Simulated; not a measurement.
# SrTiO3, PBE: a self-consistent calculation at fixed positions

Program: an electronic-structure code (development build), plane waves with its own PAW datasets. The cell is a known structure type with other elements put in, then strained and with its atoms displaced. It was generated, and needn't be a real material.

## Input

Lengths are in Å, energies in eV and positions fractional. Keys for the starting density, mixing and convergence are left out.

```yaml
crystal:
  lattice:
    - [3.957101, 0.072856, 0.021937]
    - [0.072856, 3.918035, -0.06209]
    - [0.021937, -0.06209, 4.017462]
  atoms:
    - { symbol: Sr, position: [0.974698, 0.990901, 0.055248] }
    - { symbol: Ti, position: [0.438981, 0.530916, 0.517856], spin: 1.0 }
    - { symbol: O, position: [0.527293, 0.414006, 0.019071] }
    - { symbol: O, position: [0.019653, 0.446278, 0.48131] }
    - { symbol: O, position: [0.523786, 0.997024, 0.468014] }
kpoints:
  mp_grid: { grid: [5, 5, 5], shift: [0.5, 0.5, 0.0] }
magnetization:
  spin_polarized: true
scf:
  occupations: { method: fermi_dirac }
hamiltonian:
  pseudopotentials: { kind: paw }
  xc: pbe
basis:
  ecutwfc: 420
```

## Result

- Free energy: -7753.3536 eV per cell, -1550.6707 eV per atom (its zero depends on the PAW datasets)
- Energy extrapolated to zero smearing: -7753.3536 eV per cell
- Valence electrons: 40
- k-points at the start of the run: 63
- Spin: collinear, with every site's spin moment under 0.01 μB

Electrons near each atom are the smooth valence density's integral over a sphere (radii in Å: Sr 1.40, Ti 1.40, O 0.95). The spheres may overlap, only waves up to 11 Å⁻¹ are summed, and the values aren't ionic charges.

| Atom | Electrons |
|---|---|
| Sr 1 | 8.14 |
| Ti 2 | 12.10 |
| O 3 | 5.67 |
| O 4 | 5.78 |
| O 5 | 5.72 |

Long-wave Fourier components of the smooth valence density, as its integral over the cell times exp(-iG·r), in electrons:

| h k l | d, Å | Re | Im |
|---|---|---|---|
| 0 0 1 | 4.016 | -7.83 | -3.45 |
| 1 0 0 | 3.955 | -7.07 | -1.23 |
| 0 1 0 | 3.915 | -6.44 | -2.28 |
| 0 1 -1 | 2.849 | 7.35 | 0.18 |
| 1 1 0 | 2.836 | 6.42 | 3.45 |
| 1 0 1 | 2.835 | 6.68 | 2.57 |
| 1 0 -1 | 2.801 | 5.29 | 5.13 |
| 0 1 1 | 2.760 | 6.21 | -4.07 |
| 1 -1 0 | 2.732 | 4.95 | 3.94 |
| 1 1 -1 | 2.332 | 7.64 | 0.89 |
| 1 1 1 | 2.301 | 8.02 | 1.45 |
| 1 -1 1 | 2.291 | 7.40 | -7.11 |
| 1 -1 -1 | 2.228 | 7.49 | -7.42 |
| 0 0 2 | 2.008 | 15.3 | -1.37 |

This state isn't known to be the ground state.
